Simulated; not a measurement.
# Pr2As2, PBE +U: a self-consistent calculation at fixed positions

Program: an electronic-structure code (development build), plane waves with its own PAW datasets. The cell is a known structure type with other elements put in, at an estimated volume. It was generated, and needn't be a real material.

## Input

Lengths are in Å, energies in eV and positions fractional. Keys for the starting density, mixing and convergence are left out.

```yaml
crystal:
  lattice:
    - [2.998652, 2.998652, 5.997304]
    - [-2.998652, 2.998652, 0.0]
    - [2.998652, 2.998652, 0.0]
  atoms:
    - { symbol: Pr, position: [0.0, 0.0, 0.0], spin: 2.0 }
    - { symbol: Pr, position: [0.5, 0.5, 0.0], spin: -2.0 }
    - { symbol: As, position: [0.0, 0.5, 0.5], spin: 0.0 }
    - { symbol: As, position: [0.5, 0.0, 0.5], spin: 0.0 }
kpoints:
  mp_grid: { grid: [3, 4, 5], shift: [0.5, 0.0, 0.0] }
magnetization:
  spin_polarized: true
scf:
  occupations: { method: fermi_dirac }
hamiltonian:
  pseudopotentials: { kind: paw }
  xc: pbe
  hubbard:
    projectors: all-electron-ortho-atomic
    sites: [{ species: Pr, l: f, u_eff: 3.95 }]
basis:
  ecutwfc: 420
```

## Result

- Free energy: -23586.2046 eV per cell, -5896.5511 eV per atom (its zero depends on the PAW datasets)
- Energy extrapolated to zero smearing: -23586.1940 eV per cell
- Valence electrons: 56
- k-points at the start of the run: 24
- Spin: collinear
- Total spin moment of the cell: about 0.0 μB

Electrons near each atom are the smooth valence density's integral over a sphere (radii in Å: Pr 1.40, As 1.40). The spheres may overlap, only waves up to 11 Å⁻¹ are summed, and the values aren't ionic charges. The spin moments are the program's own, from other spheres that don't overlap.

| Atom | Electrons | Spin moment, μB |
|---|---|---|
| Pr 1 | 10.37 | 1.99 |
| Pr 2 | 10.37 | -1.99 |
| As 3 | 14.23 | -0.02 |
| As 4 | 14.23 | 0.02 |

Long-wave Fourier components of the smooth valence density, as its integral over the cell times exp(-iG·r), in electrons:

| h k l | d, Å | Re | Im |
|---|---|---|---|
| 0 0 1 | 3.462 | -8.78 | 0.00 |
| 1 -1 0 | 3.462 | -8.78 | 0.00 |
| 1 1 0 | 3.462 | -8.78 | 0.00 |
| 2 0 1 | 3.462 | -8.75 | 0.00 |
| 1 1 1 | 2.999 | 31.3 | 0.00 |
| 1 -1 1 | 2.999 | 31.3 | 0.00 |
| 2 0 0 | 2.999 | 31.3 | 0.00 |
| 1 -1 -1 | 2.120 | 20.8 | 0.00 |
| 0 2 0 | 2.120 | 20.8 | 0.00 |
| 1 1 -1 | 2.120 | 20.8 | 0.00 |
| 2 0 2 | 2.120 | 20.8 | 0.00 |
| 3 1 1 | 2.120 | 20.8 | 0.00 |
| 3 -1 1 | 2.120 | 20.8 | 0.00 |
| 0 2 1 | 1.808 | -9.21 | 0.00 |

This state isn't known to be the ground state. An open f shell has many self-consistent states, and a run often ends in a higher one.
